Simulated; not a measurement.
# Nd2Co2SiC, PBE: a self-consistent calculation at fixed positions

Program: an electronic-structure code (development build), plane waves with its own PAW datasets. The cell is strained, with displaced atoms. It was generated, and needn't be a real material.

## Input

Lengths are in Å, energies in eV and positions fractional. Keys for the starting density, mixing and convergence are left out.

```yaml
crystal:
  lattice:
    - [-1.955739, 2.995744, 4.374588]
    - [3.93077, 0.003613, 0.006147]
    - [1.961274, 2.983285, -4.363587]
  atoms:
    - { symbol: Nd, position: [0.279252, 0.795951, 0.656889] }
    - { symbol: Nd, position: [0.690363, 0.17607, 0.317253] }
    - { symbol: Co, position: [0.796219, 0.500126, 0.805024] }
    - { symbol: Co, position: [0.218356, 0.499232, 0.234686] }
    - { symbol: Si, position: [0.008185, 0.96355, 0.023749] }
    - { symbol: C, position: [0.469685, 0.469462, 0.500309] }
kpoints:
  mp_grid: { grid: [4, 5, 4], shift: [0.0, 0.5, 0.0] }
magnetization:
  spin_polarized: false
scf:
  occupations: { method: fermi_dirac }
  lower_state_search: "off"
hamiltonian:
  pseudopotentials: { kind: paw }
  xc: pbe
basis:
  ecutwfc: 420
```

## Result

- Free energy: -25799.9082 eV per cell, -4299.9847 eV per atom (its zero depends on the PAW datasets)
- Energy extrapolated to zero smearing: -25799.3288 eV per cell
- Valence electrons: 70
- k-points at the start of the run: 42
- Spin: not polarised

Electrons near each atom are the smooth valence density's integral over a sphere (radii in Å: Nd 1.40, Co 1.39, Si 1.40, C 1.06). The spheres may overlap, only waves up to 11 Å⁻¹ are summed, and the values aren't ionic charges.

| Atom | Electrons |
|---|---|
| Nd 1 | 11.64 |
| Nd 2 | 11.59 |
| Co 3 | 17.13 |
| Co 4 | 17.91 |
| Si 5 | 3.62 |
| C 6 | 4.37 |

Long-wave Fourier components of the smooth valence density, as its integral over the cell times exp(-iG·r), in electrons:

| h k l | d, Å | Re | Im |
|---|---|---|---|
| 1 0 0 | 4.944 | 1.01 | -1.64 |
| 0 0 1 | 4.927 | -4.08 | -2.00 |
| 1 0 -1 | 4.372 | 21.2 | 2.98 |
| 0 1 0 | 3.589 | -22.7 | 0.36 |
| 1 -1 -1 | 3.581 | -22.1 | -2.81 |
| 0 1 1 | 3.287 | -16.2 | -1.09 |
| 1 -1 0 | 3.282 | -16.9 | -0.22 |
| 1 0 1 | 2.990 | -6.31 | 6.34 |
| 1 1 0 | 2.633 | 5.31 | 2.74 |
| 0 1 -1 | 2.625 | 4.52 | 0.07 |
| 2 -1 -1 | 2.624 | 4.90 | 0.26 |
| 2 0 -1 | 2.624 | 14.4 | 0.53 |
| 1 -1 -2 | 2.622 | 4.73 | -1.94 |
| 1 0 -2 | 2.616 | 13.4 | -0.03 |

This state isn't known to be the ground state.
